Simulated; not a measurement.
# S4Cu2Ge, PBE with spin-orbit coupling: a self-consistent calculation at fixed positions

Program: an electronic-structure code (development build), plane waves with its own PAW datasets. The cell is a crystal's, with a point defect. It was generated, and needn't be a real material.

## Input

Lengths are in Å, energies in eV and positions fractional. Keys for the starting density, mixing and convergence are left out.

```yaml
crystal:
  lattice:
    - [-0.002115, 5.261436, -0.00022]
    - [5.249314, -0.002115, 0.000675]
    - [2.622933, 2.629878, -5.193235]
  atoms:
    - { symbol: S, position: [0.38264, 0.390288, 0.739675] }
    - { symbol: S, position: [0.614939, 0.118446, 0.26161] }
    - { symbol: S, position: [0.889564, 0.878941, 0.730803] }
    - { symbol: S, position: [0.129234, 0.613898, 0.260663] }
    - { symbol: Cu, position: [0.757152, 0.257706, 0.497995] }
    - { symbol: Cu, position: [0.25701, 0.746598, 0.497364] }
    - { symbol: Ge, position: [0.482147, 0.488965, 0.015838] }
kpoints:
  mp_grid: { grid: [4, 4, 4], shift: [0.0, 0.0, 0.0] }
magnetization:
  noncollinear: true
  spin_orbit: true
scf:
  occupations: { method: fermi_dirac, width: 0.1122 }
hamiltonian:
  pseudopotentials: { kind: paw_fr }
  xc: pbe
basis:
  ecutwfc: 420
```

## Result

- Free energy: -21155.7728 eV per cell, -3022.2533 eV per atom (its zero depends on the PAW datasets)
- Energy extrapolated to zero smearing: -21155.6626 eV per cell
- Valence electrons: 76
- k-points at the start of the run: 36
- Spin: spinor wavefunctions, with every site's spin moment under 0.01 μB

Electrons near each atom are the smooth valence density's integral over a sphere (radii in Å: S 1.32, Cu 1.40, Ge 1.40). The spheres may overlap, only waves up to 11 Å⁻¹ are summed, and the values aren't ionic charges.

| Atom | Electrons |
|---|---|
| S 1 | 5.39 |
| S 2 | 5.38 |
| S 3 | 5.31 |
| S 4 | 5.46 |
| Cu 5 | 18.91 |
| Cu 6 | 19.07 |
| Ge 7 | 13.24 |

Long-wave Fourier components of the smooth valence density, as its integral over the cell times exp(-iG·r), in electrons:

| h k l | d, Å | Re | Im |
|---|---|---|---|
| 0 0 1 | 5.194 | -23.8 | -1.68 |
| 1 0 1 | 4.694 | -11.9 | 0.09 |
| 1 0 0 | 4.694 | -11.6 | -1.71 |
| 0 1 0 | 4.686 | -12.9 | -0.65 |
| 0 1 1 | 4.684 | -10.8 | 0.07 |
| 1 -1 0 | 3.718 | -20.8 | 1.63 |
| 1 1 1 | 3.715 | -20.8 | 2.53 |
| 1 -1 1 | 3.023 | 38.8 | 9.47 |
| 1 -1 -1 | 3.023 | 38.2 | -10.4 |
| 1 1 0 | 3.022 | 38.8 | 10.5 |
| 1 1 2 | 3.021 | 38.6 | -11.5 |
| 1 0 2 | 2.892 | -8.77 | 0.85 |
| 1 0 -1 | 2.892 | -8.99 | -2.26 |
| 0 1 -1 | 2.891 | -8.10 | -1.61 |

This state isn't known to be the ground state.
